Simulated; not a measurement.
# K2, PBE: a self-consistent calculation at fixed positions

Program: an electronic-structure code (development build), plane waves with its own PAW datasets. The cell is a known structure type with other elements put in, then strained and with its atoms displaced. It was generated, and needn't be a real material.

## Input

Lengths are in Å, energies in eV and positions fractional. Keys for the starting density, mixing and convergence are left out.

```yaml
crystal:
  lattice:
    - [2.004594, 3.396476, -0.03436]
    - [-1.990028, 3.388066, 0.000976]
    - [-0.057027, -0.031106, 6.391776]
  atoms:
    - { symbol: K, position: [0.24727, 0.329916, 0.278274] }
    - { symbol: K, position: [0.673997, 0.625881, 0.762289] }
kpoints:
  mp_grid: { grid: [5, 5, 3], shift: [0.5, 0.0, 0.5] }
magnetization:
  spin_polarized: false
scf:
  occupations: { method: fermi_dirac }
  lower_state_search: "off"
hamiltonian:
  pseudopotentials: { kind: paw }
  xc: pbe
basis:
  ecutwfc: 420
```

## Result

- Free energy: -3074.9190 eV per cell, -1537.4595 eV per atom (its zero depends on the PAW datasets)
- Energy extrapolated to zero smearing: -3074.8958 eV per cell
- Valence electrons: 18
- k-points at the start of the run: 38
- Spin: not polarised

Electrons near each atom are the smooth valence density's integral over a sphere (radii in Å: K 1.40). The spheres may overlap, only waves up to 11 Å⁻¹ are summed, and the values aren't ionic charges.

| Atom | Electrons |
|---|---|
| K 1 | 7.86 |
| K 2 | 7.86 |

Long-wave Fourier components of the smooth valence density, as its integral over the cell times exp(-iG·r), in electrons:

| h k l | d, Å | Re | Im |
|---|---|---|---|
| 0 0 1 | 6.391 | -0.75 | 0.10 |
| 1 0 0 | 3.448 | -2.46 | -0.62 |
| 0 1 0 | 3.436 | -6.58 | -0.92 |
| 1 1 0 | 3.392 | -6.57 | -2.67 |
| 0 0 2 | 3.195 | -10.2 | 2.65 |
| 1 0 -1 | 3.061 | 9.34 | 3.67 |
| 0 1 1 | 3.039 | -7.82 | -0.09 |
| 0 1 -1 | 3.013 | 8.07 | 2.20 |
| 1 0 1 | 3.009 | -9.60 | -1.16 |
| 1 1 -1 | 3.008 | -6.41 | -3.62 |
| 1 1 1 | 2.984 | 7.69 | 2.04 |
| 1 0 -2 | 2.368 | 0.88 | 0.48 |
| 0 1 2 | 2.352 | 5.17 | -0.60 |
| 1 1 -2 | 2.337 | 4.39 | 3.28 |

This state isn't known to be the ground state.
